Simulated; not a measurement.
# TeClCu3S3Nb, ωPBEh: a self-consistent calculation at fixed positions

Program: an electronic-structure code (development build), plane waves with its own PAW datasets. The cell is a crystal's, with a point defect. It was generated, and needn't be a real material.

## Input

Lengths are in Å, energies in eV and positions fractional. Keys for the starting density, mixing and convergence are left out.

```yaml
crystal:
  lattice:
    - [3.675162, 2.216273, 3.580202]
    - [-3.859925, 2.368093, 3.683276]
    - [0.039098, -4.295882, 3.454953]
  atoms:
    - { symbol: Te, position: [0.253354, 0.262434, 0.188038] }
    - { symbol: Cl, position: [0.561097, 0.578797, 0.572894] }
    - { symbol: Cu, position: [0.758473, 0.207285, 0.766381] }
    - { symbol: Cu, position: [0.779431, 0.756701, 0.191005] }
    - { symbol: Cu, position: [0.201487, 0.765988, 0.744827] }
    - { symbol: S, position: [0.965405, 0.449957, 0.964524] }
    - { symbol: S, position: [0.988614, 0.977791, 0.458958] }
    - { symbol: S, position: [0.466665, 0.952965, 0.971651] }
    - { symbol: Nb, position: [0.288647, 0.205768, 0.711542] }
kpoints:
  mp_grid: { grid: [2, 2, 2], shift: [0, 0, 0] }
magnetization:
  spin_polarized: false
scf:
  occupations: { method: fermi_dirac }
hamiltonian:
  pseudopotentials: { kind: paw }
  xc: wpbeh
basis:
  ecutwfc: 420
```

## Result

The hybrid ran on the mesh above. Its free energy and density were then corrected to a 3×3×4 mesh, by adding the change that a PBE run showed between the two meshes.

- Free energy: -35195.8210 eV per cell, -3910.6468 eV per atom (its zero depends on the PAW datasets)
- Valence electrons: 111
- k-points at the start of the run: 8
- Spin: not polarised

Electrons near each atom are the smooth valence density's integral over a sphere (radii in Å: Te 1.40, Cl 1.28, Cu 1.40, S 1.32, Nb 1.40). The spheres may overlap, only waves up to 11 Å⁻¹ are summed, and the values aren't ionic charges.

| Atom | Electrons |
|---|---|
| Te 1 | 14.40 |
| Cl 2 | 6.28 |
| Cu 3 | 18.61 |
| Cu 4 | 18.42 |
| Cu 5 | 18.68 |
| S 6 | 5.64 |
| S 7 | 5.38 |
| S 8 | 5.75 |
| Nb 9 | 11.60 |

Long-wave Fourier components of the smooth valence density, as its integral over the cell times exp(-iG·r), in electrons:

| h k l | d, Å | Re | Im |
|---|---|---|---|
| 0 1 0 | 5.776 | 8.70 | -2.22 |
| 1 0 0 | 5.520 | 5.89 | -2.93 |
| 0 0 1 | 5.476 | 9.57 | 19.5 |
| 1 1 0 | 4.263 | -4.47 | 4.51 |
| 0 1 1 | 4.105 | 11.2 | 4.26 |
| 1 0 1 | 4.072 | 12.8 | 2.07 |
| 0 1 -1 | 3.855 | -11.3 | -6.68 |
| 1 -1 0 | 3.764 | 5.35 | -6.22 |
| 1 0 -1 | 3.726 | -9.17 | 5.11 |
| 1 1 1 | 3.568 | -17.5 | 46.9 |
| 1 1 -1 | 3.191 | -16.3 | -43.0 |
| 1 -1 1 | 3.131 | -1.94 | -43.3 |
| 1 -1 -1 | 3.074 | -7.29 | 45.4 |
| 0 2 0 | 2.888 | -47.1 | -4.58 |

This state isn't known to be the ground state.
